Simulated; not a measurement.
# Ni2P4, r2SCAN: a self-consistent calculation at fixed positions

Program: an electronic-structure code (development build), plane waves with its own PAW datasets. The cell matches entry 1526196 of the Crystallography Open Database, at 1.001 times its volume per atom.

## Input

Lengths are in Å, energies in eV and positions fractional. Keys for the starting density, mixing and convergence are left out.

```yaml
crystal:
  lattice:
    - [3.176672, 2.802693, 0.0]
    - [3.176672, -2.802693, 0.0]
    - [2.778738, 0.0, -4.887494]
  atoms:
    - { symbol: Ni, position: [0.5, 0.0, 0.0] }
    - { symbol: Ni, position: [0.0, 0.5, 0.5] }
    - { symbol: P, position: [0.3148, 0.0842, 0.6639] }
    - { symbol: P, position: [0.9158, 0.6852, 0.8361] }
    - { symbol: P, position: [0.6852, 0.9158, 0.3361] }
    - { symbol: P, position: [0.0842, 0.3148, 0.1639] }
kpoints:
  mp_grid: { grid: [5, 5, 4], shift: [0.5, 0.5, 0.5] }
magnetization:
  spin_polarized: false
scf:
  occupations: { method: fermi_dirac }
  lower_state_search: "off"
hamiltonian:
  pseudopotentials: { kind: paw }
  xc: r2scan
basis:
  ecutwfc: 500
```

## Result

- Free energy: -14729.7189 eV per cell, -2454.9532 eV per atom (its zero depends on the PAW datasets)
- Energy extrapolated to zero smearing: -14729.7162 eV per cell
- Valence electrons: 56
- k-points at the start of the run: 30
- Spin: not polarised

Electrons near each atom are the smooth valence density's integral over a sphere (radii in Å: Ni 1.38, P 1.39). The spheres may overlap, only waves up to 11 Å⁻¹ are summed, and the values aren't ionic charges.

| Atom | Electrons |
|---|---|
| Ni 1 | 18.23 |
| Ni 2 | 18.23 |
| P 3 | 5.00 |
| P 4 | 5.00 |
| P 5 | 5.00 |
| P 6 | 5.00 |

Long-wave Fourier components of the smooth valence density, as its integral over the cell times exp(-iG·r), in electrons:

| h k l | d, Å | Re | Im |
|---|---|---|---|
| 0 1 0 | 3.934 | 2.52 | 0.00 |
| 1 0 0 | 3.934 | 2.52 | 0.00 |
| 0 1 1 | 3.784 | 24.8 | 0.00 |
| 1 0 1 | 3.784 | -24.8 | 0.00 |
| 1 -1 0 | 2.803 | -25.6 | 0.00 |
| 1 1 0 | 2.762 | -30.9 | 0.00 |
| 0 1 -1 | 2.644 | 24.9 | 0.00 |
| 1 0 -1 | 2.644 | -24.9 | 0.00 |
| 1 1 2 | 2.564 | -25.8 | 0.00 |
| 0 1 2 | 2.509 | -3.17 | 0.00 |
| 1 0 2 | 2.509 | -3.17 | 0.00 |
| 0 0 2 | 2.444 | 22.4 | 0.00 |
| 1 -1 1 | 2.431 | 3.27 | 0.00 |
| 1 -1 -1 | 2.431 | -3.27 | 0.00 |

This state isn't known to be the ground state.
